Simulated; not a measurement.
# Mg2O3Br2Bi2, r2SCAN with spin-orbit coupling: a self-consistent calculation at fixed positions

Program: an electronic-structure code (development build), plane waves with its own PAW datasets. The cell is a crystal's, with a point defect. It was generated, and needn't be a real material.

## Input

Lengths are in Å, energies in eV and positions fractional. Keys for the starting density, mixing and convergence are left out.

```yaml
crystal:
  lattice:
    - [5.436727, -0.008501, 0.195996]
    - [2.727815, -6.298281, 0.026278]
    - [-0.191863, -0.063149, -5.268578]
  atoms:
    - { symbol: Mg, position: [0.08308, 0.85565, 0.765639] }
    - { symbol: Mg, position: [0.966326, 0.151271, 0.280173] }
    - { symbol: O, position: [0.24178, 0.99478, 0.030905] }
    - { symbol: O, position: [0.742093, 0.982799, 0.459555] }
    - { symbol: O, position: [0.753011, 0.045756, 0.036484] }
    - { symbol: Br, position: [0.740519, 0.521475, 0.782594] }
    - { symbol: Br, position: [0.316518, 0.506676, 0.287186] }
    - { symbol: Bi, position: [0.458692, 0.143663, 0.762803] }
    - { symbol: Bi, position: [0.580601, 0.774137, 0.251289] }
kpoints:
  mp_grid: { grid: [4, 3, 4], shift: [0.0, 0.5, 0.0] }
magnetization:
  noncollinear: true
  spin_orbit: true
scf:
  occupations: { method: fermi_dirac }
hamiltonian:
  pseudopotentials: { kind: paw_fr }
  xc: r2scan
basis:
  ecutwfc: 500
```

## Result

- Free energy: -35893.7884 eV per cell, -3988.1987 eV per atom (its zero depends on the PAW datasets)
- Energy extrapolated to zero smearing: -35893.7729 eV per cell
- Valence electrons: 82
- k-points at the start of the run: 26
- Spin: spinor wavefunctions, with every site's spin moment under 0.01 μB

Electrons near each atom are the smooth valence density's integral over a sphere (radii in Å: Mg 1.40, O 0.95, Br 1.40, Bi 1.40). The spheres may overlap, only waves up to 11 Å⁻¹ are summed, and the values aren't ionic charges.

| Atom | Electrons |
|---|---|
| Mg 1 | 8.90 |
| Mg 2 | 9.10 |
| O 3 | 5.75 |
| O 4 | 5.67 |
| O 5 | 5.76 |
| Br 6 | 6.11 |
| Br 7 | 6.14 |
| Bi 8 | 12.94 |
| Bi 9 | 12.83 |

Long-wave Fourier components of the smooth valence density, as its integral over the cell times exp(-iG·r), in electrons:

| h k l | d, Å | Re | Im |
|---|---|---|---|
| 0 1 0 | 6.293 | 25.7 | 2.50 |
| 0 0 1 | 5.257 | 5.33 | -3.63 |
| 1 1 0 | 4.990 | 1.02 | 0.00 |
| 1 0 0 | 4.975 | -7.83 | 6.05 |
| 0 1 1 | 4.082 | 10.3 | 0.87 |
| 0 1 -1 | 3.989 | 0.06 | -2.30 |
| 1 0 -1 | 3.758 | -6.83 | -3.77 |
| 1 1 -1 | 3.728 | 13.6 | -2.27 |
| 1 1 1 | 3.520 | -10.7 | -7.14 |
| 1 0 1 | 3.484 | 6.16 | -4.30 |
| 1 2 0 | 3.326 | 8.41 | 6.22 |
| 1 -1 0 | 3.312 | 4.90 | 3.89 |
| 0 2 0 | 3.146 | 5.70 | -7.78 |
| 1 -1 -1 | 2.885 | -35.3 | -0.45 |

This state isn't known to be the ground state.
